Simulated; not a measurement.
# LuS4Mo2, a composed functional: a self-consistent calculation at fixed positions

Program: an electronic-structure code (development build), plane waves with its own PAW datasets. The cell is a known structure type with other elements put in, then strained and with its atoms displaced. It was generated, and needn't be a real material.

## Input

Lengths are in Å, energies in eV and positions fractional. Keys for the starting density, mixing and convergence are left out.

```yaml
crystal:
  lattice:
    - [0.052656, 3.38164, 0.016782]
    - [3.814195, -1.605016, 5.547825]
    - [2.919347, 0.019372, -5.52472]
  atoms:
    - { symbol: Lu, position: [0.027899, 0.01335, 0.99888] }
    - { symbol: S, position: [0.398843, 0.711894, 0.022021] }
    - { symbol: S, position: [0.566226, 0.253131, 0.962066] }
    - { symbol: S, position: [0.132159, 0.218412, 0.44109] }
    - { symbol: S, position: [0.927411, 0.799751, 0.556398] }
    - { symbol: Mo, position: [0.26362, 0.510229, 0.312399] }
    - { symbol: Mo, position: [0.732421, 0.46598, 0.667566] }
kpoints:
  mp_grid: { grid: [6, 3, 3], shift: [0.0, 0.5, 0.0] }
magnetization:
  spin_polarized: false
scf:
  occupations: { method: fermi_dirac }
  lower_state_search: "off"
hamiltonian:
  pseudopotentials: { kind: paw }
  xc: { exchange: r2scan, correlation: pbesol }
basis:
  ecutwfc: 500
```

## Result

- Free energy: -28346.1706 eV per cell, -4049.4529 eV per atom (its zero depends on the PAW datasets)
- Energy extrapolated to zero smearing: -28346.1119 eV per cell
- Valence electrons: 77
- k-points at the start of the run: 28
- Spin: not polarised

Electrons near each atom are the smooth valence density's integral over a sphere (radii in Å: Lu 1.40, S 1.32, Mo 1.40). The spheres may overlap, only waves up to 11 Å⁻¹ are summed, and the values aren't ionic charges.

| Atom | Electrons |
|---|---|
| Lu 1 | 23.38 |
| S 2 | 5.49 |
| S 3 | 5.69 |
| S 4 | 5.76 |
| S 5 | 5.53 |
| Mo 6 | 12.61 |
| Mo 7 | 12.65 |

Long-wave Fourier components of the smooth valence density, as its integral over the cell times exp(-iG·r), in electrons:

| h k l | d, Å | Re | Im |
|---|---|---|---|
| 0 1 0 | 5.989 | 0.10 | -3.86 |
| 0 0 1 | 5.542 | 12.2 | -0.10 |
| 0 1 -1 | 5.538 | 27.0 | -2.15 |
| 0 1 1 | 3.366 | 24.6 | 0.16 |
| 0 2 -1 | 3.363 | 15.3 | -5.27 |
| 1 0 0 | 3.281 | 15.7 | -4.72 |
| 1 -1 0 | 3.226 | 19.6 | -2.20 |
| 0 1 -2 | 3.124 | 23.5 | -2.20 |
| 0 2 0 | 2.995 | 21.9 | -1.26 |
| 1 -1 1 | 2.981 | 27.4 | -1.23 |
| 1 0 -1 | 2.966 | 24.4 | -3.55 |
| 0 0 2 | 2.771 | 15.7 | -0.34 |
| 0 2 -2 | 2.769 | -3.30 | -3.17 |
| 1 0 1 | 2.699 | -3.69 | -3.54 |

This state isn't known to be the ground state.
